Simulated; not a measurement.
# Fe8S8, PBE: a self-consistent calculation at fixed positions

Program: an electronic-structure code (development build), plane waves with its own PAW datasets. The cell is a known structure type with other elements put in, at an estimated volume. It was generated, and needn't be a real material.

## Input

Lengths are in Å, energies in eV and positions fractional. Keys for the starting density, mixing and convergence are left out.

```yaml
crystal:
  lattice:
    - [6.068648, 0.0, 5.843257]
    - [0.0, 3.281315, 0.0]
    - [6.068648, 0.0, -5.843257]
  atoms:
    - { symbol: Fe, position: [0.41, 0.25, 0.6], spin: 4.0 }
    - { symbol: Fe, position: [0.91, 0.25, 0.1], spin: 4.0 }
    - { symbol: Fe, position: [0.4, 0.75, 0.09], spin: 4.0 }
    - { symbol: Fe, position: [0.9, 0.75, 0.59], spin: 4.0 }
    - { symbol: Fe, position: [0.1, 0.25, 0.41], spin: 4.0 }
    - { symbol: Fe, position: [0.6, 0.25, 0.91], spin: 4.0 }
    - { symbol: Fe, position: [0.09, 0.75, 0.9], spin: 4.0 }
    - { symbol: Fe, position: [0.59, 0.75, 0.4], spin: 4.0 }
    - { symbol: S, position: [0.32, 0.25, 0.9] }
    - { symbol: S, position: [0.82, 0.25, 0.4] }
    - { symbol: S, position: [0.1, 0.75, 0.18] }
    - { symbol: S, position: [0.6, 0.75, 0.68] }
    - { symbol: S, position: [0.4, 0.25, 0.32] }
    - { symbol: S, position: [0.9, 0.25, 0.82] }
    - { symbol: S, position: [0.18, 0.75, 0.6] }
    - { symbol: S, position: [0.68, 0.75, 0.1] }
kpoints:
  mp_grid: { grid: [2, 6, 2], shift: [0.0, 0.5, 0.0] }
magnetization:
  spin_polarized: true
scf:
  occupations: { method: fermi_dirac }
hamiltonian:
  pseudopotentials: { kind: paw }
  xc: pbe
basis:
  ecutwfc: 420
```

## Result

- Free energy: -43065.2460 eV per cell, -2691.5779 eV per atom (its zero depends on the PAW datasets)
- Energy extrapolated to zero smearing: -43065.1018 eV per cell
- Valence electrons: 176
- k-points at the start of the run: 12 (the crystal's symmetry wasn't imposed)
- Spin: collinear
- Total spin moment of the cell: about 0.0 μB

Electrons near each atom are the smooth valence density's integral over a sphere (radii in Å: Fe 1.40, S 1.32). The spheres may overlap, only waves up to 11 Å⁻¹ are summed, and the values aren't ionic charges. The spin moments are the program's own, from other spheres that don't overlap.

| Atom | Electrons | Spin moment, μB |
|---|---|---|
| Fe 1 | 15.56 | 2.77 |
| Fe 2 | 15.56 | 2.77 |
| Fe 3 | 15.56 | -2.77 |
| Fe 4 | 15.56 | -2.77 |
| Fe 5 | 15.56 | -2.77 |
| Fe 6 | 15.56 | -2.77 |
| Fe 7 | 15.56 | 2.77 |
| Fe 8 | 15.56 | 2.77 |
| S 9 | 5.47 | -0.02 |
| S 10 | 5.47 | -0.02 |
| S 11 | 5.47 | 0.02 |
| S 12 | 5.47 | 0.02 |
| S 13 | 5.47 | 0.02 |
| S 14 | 5.47 | 0.02 |
| S 15 | 5.47 | -0.02 |
| S 16 | 5.47 | -0.02 |

Long-wave Fourier components of the smooth valence density, as its integral over the cell times exp(-iG·r), in electrons:

| h k l | d, Å | Re | Im |
|---|---|---|---|
| 0 0 2 | 4.209 | 33.8 | 0.00 |
| 2 0 0 | 4.209 | 33.8 | 0.00 |
| 2 0 2 | 3.034 | 71.0 | 0.00 |
| 2 0 -2 | 2.922 | -54.4 | 0.00 |
| 1 1 -1 | 2.861 | 73.1 | 0.00 |
| 1 -1 -1 | 2.861 | -73.1 | 0.00 |
| 1 0 3 | 2.693 | -7.06 | 0.00 |
| 3 0 1 | 2.693 | 7.06 | 0.00 |
| 1 0 -3 | 2.632 | -16.9 | 0.00 |
| 3 0 -1 | 2.632 | 16.9 | 0.00 |
| 0 1 2 | 2.588 | 11.4 | 0.00 |
| 0 1 -2 | 2.588 | -11.4 | 0.00 |
| 2 1 0 | 2.588 | 11.4 | 0.00 |
| 2 -1 0 | 2.588 | -11.4 | 0.00 |

This state isn't known to be the ground state.
